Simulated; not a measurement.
# ZrRb2Br6, r2SCAN: a self-consistent calculation at fixed positions

Program: an electronic-structure code (development build), plane waves with its own PAW datasets. The cell is disordered. It was generated, and needn't be a real material.

## Input

Lengths are in Å, energies in eV and positions fractional. Keys for the starting density, mixing and convergence are left out.

```yaml
crystal:
  lattice:
    - [7.499567, -1.097644, 0.74883]
    - [-0.672617, 5.621982, 0.390662]
    - [1.00194, -1.000254, 7.23146]
  atoms:
    - { symbol: Zr, position: [0.934155, 0.965822, 0.111878] }
    - { symbol: Rb, position: [0.632622, 0.353061, 0.013378] }
    - { symbol: Rb, position: [0.874201, 0.484141, 0.461488] }
    - { symbol: Br, position: [0.228085, 0.184938, 0.353293] }
    - { symbol: Br, position: [0.294706, 0.05997, 0.785625] }
    - { symbol: Br, position: [0.189159, 0.501107, 0.806759] }
    - { symbol: Br, position: [0.34109, 0.772907, 0.461392] }
    - { symbol: Br, position: [0.313577, 0.798301, 0.093821] }
    - { symbol: Br, position: [0.570615, 0.790315, 0.74972] }
kpoints:
  mp_grid: { grid: [3, 4, 3], shift: [0.5, 0.0, 0.5] }
magnetization:
  spin_polarized: false
scf:
  occupations: { method: gaussian, width: 0.2033 }
  lower_state_search: "off"
hamiltonian:
  pseudopotentials: { kind: paw }
  xc: r2scan
total_charge: -1
basis:
  ecutwfc: 500
```

## Result

- Free energy: -27501.8096 eV per cell, -3055.7566 eV per atom (its zero depends on the PAW datasets)
- Energy extrapolated to zero smearing: -27501.7000 eV per cell
- Valence electrons: 73
- k-points at the start of the run: 19
- Spin: not polarised

Electrons near each atom are the smooth valence density's integral over a sphere (radii in Å: Zr 1.40, Rb 1.40, Br 1.40). The spheres may overlap, only waves up to 11 Å⁻¹ are summed, and the values aren't ionic charges.

| Atom | Electrons |
|---|---|
| Zr 1 | 9.72 |
| Rb 2 | 7.48 |
| Rb 3 | 7.48 |
| Br 4 | 6.12 |
| Br 5 | 6.14 |
| Br 6 | 6.10 |
| Br 7 | 6.10 |
| Br 8 | 6.14 |
| Br 9 | 6.16 |

Long-wave Fourier components of the smooth valence density, as its integral over the cell times exp(-iG·r), in electrons:

| h k l | d, Å | Re | Im |
|---|---|---|---|
| 1 0 0 | 7.158 | -0.05 | -10.6 |
| 0 0 1 | 7.133 | 6.84 | -1.09 |
| 1 0 1 | 5.786 | 1.56 | -5.84 |
| 0 1 0 | 5.490 | 3.56 | 4.71 |
| 1 -1 0 | 4.971 | -2.76 | -2.59 |
| 1 0 -1 | 4.542 | -4.31 | 11.8 |
| 1 -1 1 | 4.484 | 1.54 | -5.57 |
| 0 1 -1 | 4.396 | 9.03 | 3.24 |
| 0 1 1 | 4.307 | 4.55 | -6.15 |
| 1 1 0 | 3.925 | 3.66 | -9.74 |
| 1 -1 -1 | 3.766 | 9.81 | 2.44 |
| 1 1 1 | 3.619 | 13.7 | 0.40 |
| 2 0 0 | 3.579 | -7.01 | 6.48 |
| 0 0 2 | 3.567 | 4.21 | 0.57 |

This state isn't known to be the ground state.
